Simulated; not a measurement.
# Sr4Cd8, a composed functional: a self-consistent calculation at fixed positions

Program: an electronic-structure code (development build), plane waves with its own PAW datasets. The cell is a slab in vacuum. It was generated, and needn't be a real material.

## Input

Lengths are in Å, energies in eV and positions fractional. Keys for the starting density, mixing and convergence are left out.

```yaml
crystal:
  lattice:
    - [5.355299, 0.0, 0.0]
    - [-2.666174, -6.176949, 0.0]
    - [0.0, 0.0, 27.96312403]
  atoms:
    - { symbol: Sr, position: [0.355012, 0.307398, 0.41924757] }
    - { symbol: Sr, position: [0.912417, 0.332463, 0.64879639] }
    - { symbol: Sr, position: [0.09179, 0.680054, 0.34576287] }
    - { symbol: Sr, position: [0.519822, 0.682673, 0.57237576] }
    - { symbol: Cd, position: [0.386996, 0.269981, 0.30397176] }
    - { symbol: Cd, position: [0.803514, 0.216158, 0.51342434] }
    - { symbol: Cd, position: [0.730209, 0.883623, 0.4313346] }
    - { symbol: Cd, position: [0.199899, 0.921511, 0.66329819] }
    - { symbol: Cd, position: [0.085506, 0.72813, 0.46760299] }
    - { symbol: Cd, position: [0.567575, 0.730579, 0.69602824] }
    - { symbol: Cd, position: [0.808375, 0.094554, 0.32733698] }
    - { symbol: Cd, position: [0.24907, 0.071099, 0.54656795] }
kpoints:
  mp_grid: { grid: [4, 3, 1], shift: [0.5, 0.0, 0.0] }
magnetization:
  spin_polarized: false
scf:
  occupations: { method: methfessel_paxton, width: 0.0595 }
  lower_state_search: "off"
hamiltonian:
  pseudopotentials: { kind: paw }
  xc: { exchange: { rpw86: 0.8, rpbe: 0.2 }, correlation: pbe }
efield:
  axis: 3
  dipole_correction: true
basis:
  ecutwfc: 420
```

## Result

- Free energy: -80654.3166 eV per cell, -6721.1931 eV per atom (its zero depends on the PAW datasets)
- Energy extrapolated to zero smearing: -80654.3171 eV per cell
- Valence electrons: 200
- k-points at the start of the run: 6
- Spin: not polarised

Electrons near each atom are the smooth valence density's integral over a sphere (radii in Å: Sr 1.40, Cd 1.40). The spheres may overlap, only waves up to 11 Å⁻¹ are summed, and the values aren't ionic charges.

| Atom | Electrons |
|---|---|
| Sr 1 | 7.97 |
| Sr 2 | 7.93 |
| Sr 3 | 7.94 |
| Sr 4 | 7.95 |
| Cd 5 | 18.68 |
| Cd 6 | 18.67 |
| Cd 7 | 18.72 |
| Cd 8 | 18.67 |
| Cd 9 | 18.70 |
| Cd 10 | 18.65 |
| Cd 11 | 18.68 |
| Cd 12 | 18.68 |

Long-wave Fourier components of the smooth valence density, as its integral over the cell times exp(-iG·r), in electrons:

| h k l | d, Å | Re | Im |
|---|---|---|---|
| 0 0 1 | 27.963 | -138 | -6.16 |
| 0 0 2 | 13.982 | 20.4 | 7.71 |
| 0 0 3 | 9.321 | 33.8 | -5.80 |
| 0 0 4 | 6.991 | 6.24 | 5.01 |
| 0 1 0 | 6.177 | 44.2 | 3.03 |
| 0 1 1 | 6.032 | -66.1 | -3.18 |
| 0 1 -1 | 6.032 | -0.36 | -3.00 |
| 0 1 2 | 5.650 | 23.5 | 0.63 |
| 0 1 -2 | 5.650 | -3.29 | 3.44 |
| 0 0 5 | 5.593 | -60.6 | -6.27 |
| 0 1 3 | 5.149 | 45.1 | 5.57 |
| 0 1 -3 | 5.149 | -34.7 | -1.68 |
| 1 0 0 | 4.917 | 1.76 | -1.99 |
| 1 -1 0 | 4.910 | 4.92 | 0.78 |

This state isn't known to be the ground state.
